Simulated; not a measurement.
# Cu2Ag2S2, r2SCAN with spin-orbit coupling: a self-consistent calculation at fixed positions

Program: an electronic-structure code (development build), plane waves with its own PAW datasets. The cell is strained, with displaced atoms. It was generated, and needn't be a real material.

## Input

Lengths are in Å, energies in eV and positions fractional. Keys for the starting density, mixing and convergence are left out.

```yaml
crystal:
  lattice:
    - [2.074433, 3.348241, 0.023693]
    - [2.03199, -3.322205, 0.002454]
    - [-0.051322, -0.025573, -8.051921]
  atoms:
    - { symbol: Cu, position: [0.440742, 0.545796, 0.738824], spin: 1, spin_axis: [-0.00637, -0.00318, -0.99997] }
    - { symbol: Cu, position: [0.588071, 0.485928, 0.23949], spin: 1, spin_axis: [-0.00637, -0.00318, -0.99997] }
    - { symbol: Ag, position: [0.038353, 0.012831, 0.509113] }
    - { symbol: Ag, position: [0.961095, 0.968111, 0.016398] }
    - { symbol: S, position: [0.795825, 0.230489, 0.753219] }
    - { symbol: S, position: [0.277324, 0.818545, 0.248454] }
kpoints:
  mp_grid: { grid: [5, 5, 3], shift: [0.0, 0.5, 0.0] }
magnetization:
  noncollinear: true
  spin_orbit: true
scf:
  occupations: { method: fermi_dirac, width: 0.0875 }
hamiltonian:
  pseudopotentials: { kind: paw_fr }
  xc: r2scan
basis:
  ecutwfc: 500
```

## Result

- Free energy: -30263.4172 eV per cell, -5043.9029 eV per atom (its zero depends on the PAW datasets)
- Energy extrapolated to zero smearing: -30263.4164 eV per cell
- Valence electrons: 88
- k-points at the start of the run: 75
- Spin: spinor wavefunctions, with every site's spin moment under 0.01 μB

Electrons near each atom are the smooth valence density's integral over a sphere (radii in Å: Cu 1.40, Ag 1.40, S 1.32). The spheres may overlap, only waves up to 11 Å⁻¹ are summed, and the values aren't ionic charges.

| Atom | Electrons |
|---|---|
| Cu 1 | 18.68 |
| Cu 2 | 18.76 |
| Ag 3 | 18.00 |
| Ag 4 | 18.06 |
| S 5 | 5.48 |
| S 6 | 5.53 |

Long-wave Fourier components of the smooth valence density, as the integral over the cell of the density times exp(-iG·r), in electrons:

| h k l | d, Å | Re | Im |
|---|---|---|---|
| 0 0 1 | 8.051 | 0.02 | -0.81 |
| 0 0 2 | 4.026 | -10.3 | -9.11 |
| 1 0 0 | 3.516 | -0.17 | 2.46 |
| 0 1 0 | 3.477 | -1.03 | 4.40 |
| 1 -1 0 | 3.335 | 45.3 | -0.90 |
| 1 0 -1 | 3.239 | -8.04 | 7.77 |
| 1 0 1 | 3.206 | 8.26 | 6.82 |
| 0 1 -1 | 3.201 | -0.53 | 4.16 |
| 0 1 1 | 3.183 | 0.03 | 2.40 |
| 1 -1 -1 | 3.088 | 19.4 | 2.04 |
| 1 -1 1 | 3.074 | -19.4 | 0.76 |
| 0 0 3 | 2.684 | -0.41 | -1.52 |
| 1 0 -2 | 2.667 | 45.8 | -1.96 |
| 0 1 -2 | 2.641 | 46.9 | -1.19 |

This state isn't known to be the ground state.
